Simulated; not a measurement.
# F5KAl2Bi, BLYP with spin-orbit coupling: a self-consistent calculation at fixed positions

Program: an electronic-structure code (development build), plane waves with its own PAW datasets. The cell is a crystal's, with a point defect. It was generated, and needn't be a real material.

## Input

Lengths are in Å, energies in eV and positions fractional. Keys for the starting density, mixing and convergence are left out.

```yaml
crystal:
  lattice:
    - [0.007544, 4.162127, 4.197443]
    - [4.187378, 0.004222, 4.200764]
    - [4.200742, 4.178812, -0.009141]
  atoms:
    - { symbol: F, position: [0.737919, 0.200479, 0.250436] }
    - { symbol: F, position: [0.236873, 0.712029, 0.775018] }
    - { symbol: F, position: [0.764071, 0.238425, 0.743271] }
    - { symbol: F, position: [0.209128, 0.215112, 0.793697] }
    - { symbol: F, position: [0.806276, 0.761985, 0.205362] }
    - { symbol: K, position: [0.518937, 0.497615, 0.517862] }
    - { symbol: Al, position: [0.245348, 0.284701, 0.23918] }
    - { symbol: Al, position: [0.722185, 0.739931, 0.811266] }
    - { symbol: Bi, position: [0.045184, 0.006028, 0.984102] }
kpoints:
  mp_grid: { grid: [4, 4, 4], shift: [0.5, 0.5, 0.5] }
magnetization:
  noncollinear: true
  spin_orbit: true
scf:
  occupations: { method: cold, width: 0.0109 }
hamiltonian:
  pseudopotentials: { kind: paw_fr }
  xc: blyp
total_charge: -2
basis:
  ecutwfc: 420
```

## Result

- Free energy: -19119.6929 eV per cell, -2124.4103 eV per atom (its zero depends on the PAW datasets)
- Energy extrapolated to zero smearing: -19119.6930 eV per cell
- Valence electrons: 67
- k-points at the start of the run: 32
- Spin: spinor wavefunctions, with every site's spin moment under 0.01 μB

Electrons near each atom are the smooth valence density's integral over a sphere (radii in Å: F 0.96, K 1.40, Al 1.40, Bi 1.40). The spheres may overlap, only waves up to 11 Å⁻¹ are summed, and the values aren't ionic charges.

| Atom | Electrons |
|---|---|
| F 1 | 6.81 |
| F 2 | 6.82 |
| F 3 | 6.81 |
| F 4 | 7.25 |
| F 5 | 6.82 |
| K 6 | 8.53 |
| Al 7 | 1.86 |
| Al 8 | 1.88 |
| Bi 9 | 14.74 |

Long-wave Fourier components of the smooth valence density, as its integral over the cell times exp(-iG·r), in electrons:

| h k l | d, Å | Re | Im |
|---|---|---|---|
| 0 0 1 | 4.850 | 9.17 | 7.87 |
| 1 1 1 | 4.836 | 7.54 | 5.78 |
| 0 1 0 | 4.830 | 6.59 | -6.34 |
| 1 0 0 | 4.824 | 8.04 | 3.76 |
| 1 1 0 | 4.204 | 20.7 | -0.02 |
| 0 1 1 | 4.190 | 20.8 | -0.12 |
| 1 0 1 | 4.168 | 32.2 | -3.59 |
| 1 0 -1 | 2.970 | -1.29 | -4.79 |
| 1 2 1 | 2.966 | -0.71 | -9.11 |
| 0 1 -1 | 2.964 | 8.56 | 2.81 |
| 1 1 2 | 2.963 | 8.28 | -5.02 |
| 2 1 1 | 2.955 | 7.59 | -1.05 |
| 1 -1 0 | 2.948 | 8.02 | -0.74 |
| 1 1 -1 | 2.536 | -4.86 | -7.70 |

This state isn't known to be the ground state.
